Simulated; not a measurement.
# Na4O8Ga4, a composed functional: a self-consistent calculation at fixed positions

Program: an electronic-structure code (development build), plane waves with its own PAW datasets. The cell matches entry 1535667 of the Crystallography Open Database, at 1.041 times its volume per atom.

## Input

Lengths are in Å, energies in eV and positions fractional. Keys for the starting density, mixing and convergence are left out.

```yaml
crystal:
  lattice:
    - [5.572189, 0.0, 0.0]
    - [0.0, 7.303237, 0.0]
    - [0.0, 0.0, 5.36949]
  atoms:
    - { symbol: Na, position: [0.5659, 0.8769, 0.0111] }
    - { symbol: Na, position: [0.4341, 0.1231, 0.5111] }
    - { symbol: Na, position: [0.9341, 0.3769, 0.5111] }
    - { symbol: Na, position: [0.0659, 0.6231, 0.0111] }
    - { symbol: O, position: [0.3847, 0.1649, 0.08] }
    - { symbol: O, position: [0.6153, 0.8351, 0.58] }
    - { symbol: O, position: [0.1153, 0.6649, 0.58] }
    - { symbol: O, position: [0.8847, 0.3351, 0.08] }
    - { symbol: O, position: [0.9636, 0.9136, 0.1584] }
    - { symbol: O, position: [0.0364, 0.0864, 0.6584] }
    - { symbol: O, position: [0.5364, 0.4136, 0.6584] }
    - { symbol: O, position: [0.4636, 0.5864, 0.1584] }
    - { symbol: Ga, position: [0.0633, 0.126, 0.0] }
    - { symbol: Ga, position: [0.9367, 0.874, 0.5] }
    - { symbol: Ga, position: [0.4367, 0.626, 0.5] }
    - { symbol: Ga, position: [0.5633, 0.374, 0.0] }
kpoints:
  mp_grid: { grid: [3, 3, 4], shift: [0.5, 0.5, 0.5] }
magnetization:
  spin_polarized: false
scf:
  occupations: { method: fermi_dirac }
  lower_state_search: "off"
hamiltonian:
  pseudopotentials: { kind: paw }
  xc:
    exchange: { pbe: { weight: 1.0, kappa: 0.762, mu: 0.1627 } }
    correlation: lyp
basis:
  ecutwfc: 420
```

## Result

- Free energy: -25465.1815 eV per cell, -1591.5738 eV per atom (its zero depends on the PAW datasets)
- Energy extrapolated to zero smearing: -25465.1815 eV per cell
- Valence electrons: 136
- k-points at the start of the run: 8
- Spin: not polarised

Electrons near each atom are the smooth valence density's integral over a sphere (radii in Å: Na 1.40, O 0.95, Ga 1.40). The spheres may overlap, only waves up to 11 Å⁻¹ are summed, and the values aren't ionic charges.

| Atom | Electrons |
|---|---|
| Na 1 | 8.40 |
| Na 2 | 8.40 |
| Na 3 | 8.40 |
| Na 4 | 8.40 |
| O 5 | 5.71 |
| O 6 | 5.71 |
| O 7 | 5.71 |
| O 8 | 5.71 |
| O 9 | 5.72 |
| O 10 | 5.72 |
| O 11 | 5.72 |
| O 12 | 5.72 |
| Ga 13 | 13.19 |
| Ga 14 | 13.19 |
| Ga 15 | 13.19 |
| Ga 16 | 13.19 |

Long-wave Fourier components of the smooth valence density, as its integral over the cell times exp(-iG·r), in electrons:

| h k l | d, Å | Re | Im |
|---|---|---|---|
| 1 1 0 | 4.430 | 17.2 | 0.00 |
| 1 -1 0 | 4.430 | 17.2 | 0.00 |
| 0 1 1 | 4.326 | 1.88 | -18.9 |
| 0 1 -1 | 4.326 | -1.88 | -18.9 |
| 0 2 0 | 3.652 | -0.09 | 0.00 |
| 1 1 1 | 3.417 | 0.61 | -6.02 |
| 1 1 -1 | 3.417 | -0.61 | -6.02 |
| 1 -1 1 | 3.417 | 0.61 | -6.02 |
| 1 -1 -1 | 3.417 | -0.61 | -6.02 |
| 1 2 0 | 3.054 | -39.4 | 0.00 |
| 1 -2 0 | 3.054 | 39.4 | 0.00 |
| 2 0 0 | 2.786 | 59.4 | 0.00 |
| 0 0 2 | 2.685 | 61.1 | -33.3 |
| 1 2 1 | 2.655 | 15.8 | -36.7 |

This state isn't known to be the ground state.
